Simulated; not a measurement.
# La2Co2InC, r2SCAN: a self-consistent calculation at fixed positions

Program: an electronic-structure code (development build), plane waves with its own PAW datasets. The cell is a slab in vacuum. It was generated, and needn't be a real material.

## Input

Lengths are in Å, energies in eV and positions fractional. Keys for the starting density, mixing and convergence are left out.

```yaml
crystal:
  lattice:
    - [6.077964, 0.0, 0.0]
    - [-2.774236, 5.425459, 0.0]
    - [0.0, 0.0, 20.00646499]
  atoms:
    - { symbol: La, position: [0.937078, 0.016195, 0.57513734] }
    - { symbol: La, position: [0.28389, 0.742751, 0.50696447] }
    - { symbol: Co, position: [0.298906, 0.273719, 0.4427948], spin: 3.0 }
    - { symbol: Co, position: [0.687678, 0.6545, 0.42486266], spin: 3.0 }
    - { symbol: In, position: [0.638091, 0.350804, 0.53758769] }
    - { symbol: C, position: [0.000572, 0.983525, 0.43303186] }
kpoints:
  mp_grid: { grid: [4, 4, 1], shift: [0.0, 0.0, 0.0] }
magnetization:
  spin_polarized: true
scf:
  occupations: { method: methfessel_paxton, width: 0.2364 }
hamiltonian:
  pseudopotentials: { kind: paw }
  xc: r2scan
efield:
  axis: 3
  dipole_correction: true
basis:
  ecutwfc: 500
```

## Result

- Free energy: -28649.9565 eV per cell, -4774.9928 eV per atom (its zero depends on the PAW datasets)
- Energy extrapolated to zero smearing: -28649.9611 eV per cell
- Valence electrons: 73
- k-points at the start of the run: 10
- Spin: collinear
- Total spin moment of the cell: about -0.2 μB

Electrons near each atom are the smooth valence density's integral over a sphere (radii in Å: La 1.40, Co 1.39, In 1.40, C 1.06). The spheres may overlap, only waves up to 11 Å⁻¹ are summed, and the values aren't ionic charges. The spin moments are the program's own, from other spheres that don't overlap.

| Atom | Electrons | Spin moment, μB |
|---|---|---|
| La 1 | 8.13 | -0.01 |
| La 2 | 8.11 | 0.01 |
| Co 3 | 16.54 | 1.70 |
| Co 4 | 16.23 | -1.89 |
| In 5 | 11.46 | 0.00 |
| C 6 | 3.48 | 0.02 |

Long-wave Fourier components of the smooth valence density, as its integral over the cell times exp(-iG·r), in electrons:

| h k l | d, Å | Re | Im |
|---|---|---|---|
| 0 0 1 | 20.006 | -67.1 | -6.98 |
| 0 0 2 | 10.003 | 51.2 | 12.7 |
| 0 0 3 | 6.669 | -29.8 | -15.9 |
| 0 1 0 | 5.426 | -6.66 | -4.18 |
| 1 0 0 | 5.412 | -8.66 | 3.30 |
| 0 1 1 | 5.236 | 9.07 | 9.27 |
| 0 1 -1 | 5.236 | 3.94 | -0.63 |
| 1 0 1 | 5.224 | 6.91 | 1.86 |
| 1 0 -1 | 5.224 | 10.1 | -6.24 |
| 1 -1 0 | 5.191 | 30.0 | -10.9 |
| 1 -1 1 | 5.025 | -27.9 | -0.99 |
| 1 -1 -1 | 5.025 | -24.9 | 21.8 |
| 0 0 4 | 5.002 | 8.16 | 15.8 |
| 0 1 2 | 4.769 | -10.2 | -13.0 |

This state isn't known to be the ground state.
